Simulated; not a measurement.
# O4Ga2Rb2, r2SCAN: a self-consistent calculation at fixed positions

Program: an electronic-structure code (development build), plane waves with its own PAW datasets. The cell is a known structure type with other elements put in, at an estimated volume. It was generated, and needn't be a real material.

## Input

Lengths are in Å, energies in eV and positions fractional. Keys for the starting density, mixing and convergence are left out.

```yaml
crystal:
  lattice:
    - [0.0, 4.033492, 4.033492]
    - [4.033492, 0.0, 4.033492]
    - [4.033492, 4.033492, 0.0]
  atoms:
    - { symbol: O, position: [0.125, 0.125, 0.125] }
    - { symbol: O, position: [0.625, 0.125, 0.125] }
    - { symbol: O, position: [0.125, 0.125, 0.625] }
    - { symbol: O, position: [0.125, 0.625, 0.125] }
    - { symbol: Ga, position: [0.0, 0.0, 0.0] }
    - { symbol: Ga, position: [0.25, 0.25, 0.25] }
    - { symbol: Rb, position: [0.5, 0.5, 0.5] }
    - { symbol: Rb, position: [0.75, 0.75, 0.75] }
kpoints:
  mp_grid: { grid: [4, 4, 4], shift: [0.0, 0.0, 0.0] }
magnetization:
  spin_polarized: false
scf:
  occupations: { method: fermi_dirac }
  lower_state_search: "off"
hamiltonian:
  pseudopotentials: { kind: paw }
  xc: r2scan
basis:
  ecutwfc: 500
```

## Result

- Free energy: -16415.3125 eV per cell, -2051.9141 eV per atom (its zero depends on the PAW datasets)
- Energy extrapolated to zero smearing: -16415.3125 eV per cell
- Valence electrons: 68
- k-points at the start of the run: 8
- Spin: not polarised

Electrons near each atom are the smooth valence density's integral over a sphere (radii in Å: O 0.95, Ga 1.40, Rb 1.40). The spheres may overlap, only waves up to 11 Å⁻¹ are summed, and the values aren't ionic charges.

| Atom | Electrons |
|---|---|
| O 1 | 5.88 |
| O 2 | 5.88 |
| O 3 | 5.88 |
| O 4 | 5.88 |
| Ga 5 | 14.31 |
| Ga 6 | 14.31 |
| Rb 7 | 7.40 |
| Rb 8 | 7.40 |

Long-wave Fourier components of the smooth valence density, as its integral over the cell times exp(-iG·r), in electrons:

| h k l | d, Å | Re | Im |
|---|---|---|---|
| 0 0 1 | 4.657 | 12.4 | -12.4 |
| 0 1 0 | 4.657 | 12.4 | -12.4 |
| 1 0 0 | 4.657 | 12.4 | -12.4 |
| 1 1 1 | 4.657 | 12.4 | 12.4 |
| 0 1 -1 | 2.852 | 25.1 | 0.00 |
| 1 0 -1 | 2.852 | 25.1 | 0.00 |
| 1 1 2 | 2.852 | 25.1 | 0.00 |
| 1 -1 0 | 2.852 | 25.1 | 0.00 |
| 1 2 1 | 2.852 | 25.1 | 0.00 |
| 2 1 1 | 2.852 | 25.1 | 0.00 |
| 0 1 2 | 2.432 | -0.52 | -0.52 |
| 0 2 1 | 2.432 | -0.52 | -0.52 |
| 1 0 2 | 2.432 | -0.52 | -0.52 |
| 1 1 -1 | 2.432 | -0.52 | 0.52 |

This state isn't known to be the ground state.
